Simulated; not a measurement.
# CoI2, a composed functional: a self-consistent calculation at fixed positions

Program: an electronic-structure code (development build), plane waves with its own PAW datasets. The cell is a known structure type with other elements put in, at an estimated volume. It was generated, and needn't be a real material.

## Input

Lengths are in Å, energies in eV and positions fractional. Keys for the starting density, mixing and convergence are left out.

```yaml
crystal:
  lattice:
    - [1.959812, 3.394492, 0.0]
    - [-1.959812, 3.394492, 0.0]
    - [-1.959812, 1.131494, 6.59112]
  atoms:
    - { symbol: Co, position: [0.0, 0.0, 0.0] }
    - { symbol: I, position: [0.25, 0.5, 0.75] }
    - { symbol: I, position: [0.75, 0.5, 0.25] }
kpoints:
  mp_grid: { grid: [5, 6, 3], shift: [0.0, 0.0, 0.0] }
magnetization:
  spin_polarized: false
scf:
  occupations: { method: tetrahedron }
  lower_state_search: "off"
hamiltonian:
  pseudopotentials: { kind: paw }
  xc:
    exchange: { pbe: { weight: 1.0, kappa: 1.237, mu: 0.2279 } }
    correlation: pbesol
basis:
  ecutwfc: 420
```

## Result

- Free energy: -20212.5106 eV per cell, -6737.5035 eV per atom (its zero depends on the PAW datasets)
- Valence electrons: 51
- k-points at the start of the run: 46
- Spin: not polarised

Electrons near each atom are the smooth valence density's integral over a sphere (radii in Å: Co 1.39, I 1.40). The spheres may overlap, only waves up to 11 Å⁻¹ are summed, and the values aren't ionic charges.

| Atom | Electrons |
|---|---|
| Co 1 | 16.20 |
| I 2 | 15.06 |
| I 3 | 15.06 |

Long-wave Fourier components of the smooth valence density, as the integral over the cell of the density times exp(-iG·r), in electrons:

| h k l | d, Å | Re | Im |
|---|---|---|---|
| 0 0 1 | 6.591 | 15.8 | 0.00 |
| 1 1 0 | 3.346 | 13.2 | 0.00 |
| 0 1 1 | 3.346 | 13.2 | 0.00 |
| 1 0 0 | 3.346 | 13.2 | 0.00 |
| 0 0 2 | 3.296 | -8.63 | 0.00 |
| 0 1 0 | 3.211 | -8.37 | 0.00 |
| 1 0 -1 | 3.211 | -8.37 | 0.00 |
| 1 1 1 | 3.211 | -8.37 | 0.00 |
| 0 1 2 | 2.798 | 31.0 | 0.00 |
| 1 1 -1 | 2.798 | 31.0 | 0.00 |
| 1 0 1 | 2.798 | 31.0 | 0.00 |
| 0 1 -1 | 2.576 | 11.5 | 0.00 |
| 1 0 -2 | 2.576 | 11.5 | 0.00 |
| 1 1 2 | 2.576 | 11.5 | 0.00 |

This state isn't known to be the ground state. Spin polarisation was switched off, and a magnetic state may lie much lower.
